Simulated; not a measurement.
# CuNiS2Fe2O2, PBE +U with spin-orbit coupling: a self-consistent calculation at fixed positions

Program: an electronic-structure code (development build), plane waves with its own PAW datasets. The cell is a crystal's, with a point defect. It was generated, and needn't be a real material.

## Input

Lengths are in Å, energies in eV and positions fractional. Keys for the starting density, mixing and convergence are left out.

```yaml
crystal:
  lattice:
    - [3.828507, 0.102417, -0.1683]
    - [0.102417, 3.597279, 0.112426]
    - [-0.380688, 0.254303, 8.82459]
  atoms:
    - { symbol: Cu, position: [0.77543, 0.242171, 0.492457], spin: 1, spin_axis: [-0.04308, 0.02878, 0.99866] }
    - { symbol: Ni, position: [0.234884, 0.773578, 0.504889], spin: 2, spin_axis: [-0.04308, 0.02878, 0.99866] }
    - { symbol: S, position: [0.318613, 0.241705, 0.35166] }
    - { symbol: S, position: [0.725084, 0.7436, 0.647925] }
    - { symbol: Fe, position: [0.268823, 0.737592, 0.02859], spin: 4, spin_axis: [-0.04308, 0.02878, 0.99866] }
    - { symbol: Fe, position: [0.769512, 0.215186, 0.991655], spin: 4, spin_axis: [-0.04308, 0.02878, 0.99866] }
    - { symbol: O, position: [0.259192, 0.194661, 0.923028] }
    - { symbol: O, position: [0.806176, 0.770894, 0.080082] }
kpoints:
  mp_grid: { grid: [5, 5, 2], shift: [0.5, 0.0, 0.0] }
magnetization:
  noncollinear: true
  spin_orbit: true
scf:
  occupations: { method: gaussian, width: 0.0176 }
hamiltonian:
  pseudopotentials: { kind: paw_fr }
  xc: pbe
  hubbard:
    sites:
      - { species: Cu, l: d, u_eff: 1.84 }
      - { species: Fe, l: d, u_eff: 2.85 }
      - { species: Ni, l: d, u_eff: 1.08 }
    projectors: all-electron-ortho-atomic
basis:
  ecutwfc: 420
```

## Result

- Free energy: -24359.9174 eV per cell, -3044.9897 eV per atom (its zero depends on the PAW datasets)
- Energy extrapolated to zero smearing: -24359.9171 eV per cell
- Valence electrons: 93
- k-points at the start of the run: 50
- Spin: spinor wavefunctions
- Total spin moment of the cell: about (-0.3, -0.5, 0.2) μB

Electrons near each atom are the smooth valence density's integral over a sphere (radii in Å: Cu 1.40, Ni 1.38, S 1.32, Fe 1.40, O 0.95). The spheres may overlap, only waves up to 11 Å⁻¹ are summed, and the values aren't ionic charges. The spin moments are the program's own, under a smooth weight round each atom that overlaps its neighbours', so an atom can show some of a neighbour's spin and they needn't add up to the total.

| Atom | Electrons | Spin moment (x, y, z), μB |
|---|---|---|
| Cu 1 | 19.15 | -0.02, -0.04, 0.02 |
| Ni 2 | 17.96 | -0.16, -0.24, 0.12 |
| S 3 | 5.53 | -0.04, -0.06, 0.03 |
| S 4 | 5.41 | -0.04, -0.06, 0.03 |
| Fe 5 | 16.05 | 1.53, 2.73, -0.77 |
| Fe 6 | 16.21 | -1.54, -2.75, 0.78 |
| O 7 | 5.72 | 0.02, 0.04, -0.01 |
| O 8 | 5.81 | -0.06, -0.11, 0.03 |

Eigenvalues of the Hubbard occupation matrices (spin and orbital together):

- Cu 1 3d: 0.93 0.93 0.95 0.96 0.97 0.98 0.98 0.99 0.99 0.99
- Ni 2 3d: 0.73 0.77 0.78 0.85 0.88 0.94 0.95 0.95 0.96 0.97
- Fe 5 3d: 0.07 0.09 0.14 0.22 0.92 0.97 0.98 0.98 0.99 0.99
- Fe 6 3d: 0.08 0.09 0.13 0.23 0.90 0.96 0.98 0.98 0.99 0.99

Long-wave Fourier components of the smooth valence density, as its integral over the cell times exp(-iG·r), in electrons:

| h k l | d, Å | Re | Im |
|---|---|---|---|
| 0 0 1 | 8.786 | -1.74 | -2.35 |
| 0 0 2 | 4.393 | 61.0 | -2.76 |
| 1 0 0 | 3.813 | 3.42 | 0.82 |
| 1 0 -1 | 3.618 | 0.81 | -1.17 |
| 0 1 0 | 3.588 | 7.09 | -0.64 |
| 0 1 1 | 3.398 | 1.86 | 1.93 |
| 1 0 1 | 3.389 | -3.23 | -1.14 |
| 0 1 -1 | 3.250 | -0.43 | 0.75 |
| 1 0 -2 | 3.016 | 0.09 | 2.50 |
| 0 0 3 | 2.929 | -1.66 | -4.79 |
| 0 1 2 | 2.870 | 24.1 | 0.02 |
| 1 0 2 | 2.760 | 8.48 | -0.16 |
| 0 1 -2 | 2.696 | -12.4 | -2.81 |
| 1 1 0 | 2.694 | 36.1 | -0.47 |

This state isn't known to be the ground state.
